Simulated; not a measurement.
# Si2As2Ti2O4YClBi2, PBE +U: a self-consistent calculation at fixed positions

Program: an electronic-structure code (development build), plane waves with its own PAW datasets. The cell is a stack of two films. It was generated, and needn't be a real material.

## Input

Lengths are in Å, energies in eV and positions fractional. Keys for the starting density, mixing and convergence are left out.

```yaml
crystal:
  lattice:
    - [3.754406, -0.061545, 0.064296]
    - [0.140234, -8.62072, -0.052916]
    - [0.141637, 0.051159, 7.995762]
  atoms:
    - { symbol: Si, position: [0.21362, 0.800374, 0.28511], spin: 0.0 }
    - { symbol: Si, position: [0.724813, 0.796127, 0.075727], spin: 0.0 }
    - { symbol: As, position: [0.762152, 0.411646, 0.265658], spin: 0.0 }
    - { symbol: As, position: [0.116871, 0.19909, 0.088874], spin: 0.0 }
    - { symbol: Ti, position: [0.680877, 0.037019, 0.292616], spin: 1.0 }
    - { symbol: Ti, position: [0.178992, 0.510407, 0.08621], spin: -1.0 }
    - { symbol: O, position: [0.43599, 0.922518, 0.842732], spin: 0.0 }
    - { symbol: O, position: [0.975951, 0.896254, 0.559997], spin: 0.0 }
    - { symbol: O, position: [0.481719, 0.226147, 0.873284], spin: 0.0 }
    - { symbol: O, position: [0.875876, 0.203223, 0.577422], spin: 0.0 }
    - { symbol: "Y", position: [0.038932, 0.066483, 0.806026], spin: 0.0 }
    - { symbol: Cl, position: [0.01963, 0.571102, 0.852783], spin: 0.0 }
    - { symbol: Bi, position: [0.452536, 0.78199, 0.565828], spin: 0.0 }
    - { symbol: Bi, position: [0.514995, 0.314906, 0.580617], spin: 0.0 }
  symmetry: { detect: false, time_reversal: true }
kpoints:
  mp_grid: { grid: [5, 2, 3], shift: [0.5, 0.5, 0.0] }
magnetization:
  spin_polarized: true
scf:
  occupations: { method: fermi_dirac }
  lower_state_search: "off"
hamiltonian:
  pseudopotentials: { kind: paw }
  xc: pbe
  hubbard:
    projectors: all-electron-ortho-atomic
    sites: [{ species: Ti, l: d, u_eff: 2.67 }]
basis:
  ecutwfc: 420
```

## Result

- Free energy: -47963.9493 eV per cell, -3425.9964 eV per atom (its zero depends on the PAW datasets)
- Energy extrapolated to zero smearing: -47963.8668 eV per cell
- Valence electrons: 134
- k-points at the start of the run: 15
- Spin: collinear
- Total spin moment of the cell: about 1.0 μB

Electrons near each atom are the smooth valence density's integral over a sphere (radii in Å: Si 1.40, As 1.40, Ti 1.40, O 0.95, Y 1.40, Cl 1.28, Bi 1.40). The spheres may overlap, only waves up to 11 Å⁻¹ are summed, and the values aren't ionic charges. The spin moments are the program's own, from other spheres that don't overlap.

| Atom | Electrons | Spin moment, μB |
|---|---|---|
| Si 1 | 3.48 | -0.03 |
| Si 2 | 3.11 | -0.01 |
| As 3 | 14.24 | 0.01 |
| As 4 | 14.14 | -0.03 |
| Ti 5 | 10.61 | 1.15 |
| Ti 6 | 11.22 | -0.22 |
| O 7 | 5.66 | -0.01 |
| O 8 | 5.72 | 0.00 |
| O 9 | 5.59 | 0.01 |
| O 10 | 6.08 | 0.02 |
| Y 11 | 9.36 | 0.00 |
| Cl 12 | 6.40 | 0.01 |
| Bi 13 | 13.02 | 0.00 |
| Bi 14 | 13.79 | 0.00 |

Long-wave Fourier components of the smooth valence density, as its integral over the cell times exp(-iG·r), in electrons:

| h k l | d, Å | Re | Im |
|---|---|---|---|
| 0 1 0 | 8.617 | 7.00 | -21.6 |
| 0 0 1 | 7.992 | -0.76 | -2.69 |
| 0 1 -1 | 5.899 | -0.07 | -21.3 |
| 0 1 1 | 5.821 | -13.4 | 3.73 |
| 0 2 0 | 4.308 | -4.66 | 8.38 |
| 0 0 2 | 3.996 | -0.74 | -16.9 |
| 0 2 -1 | 3.814 | 10.2 | -7.82 |
| 0 2 1 | 3.771 | 17.2 | -33.0 |
| 1 0 0 | 3.751 | 0.59 | 1.27 |
| 0 1 -2 | 3.644 | 3.75 | -4.64 |
| 0 1 2 | 3.607 | -8.35 | 13.1 |
| 1 1 0 | 3.482 | 5.99 | -5.01 |
| 1 0 1 | 3.442 | 29.3 | -24.6 |
| 1 -1 0 | 3.399 | -8.09 | 6.43 |

This state isn't known to be the ground state.
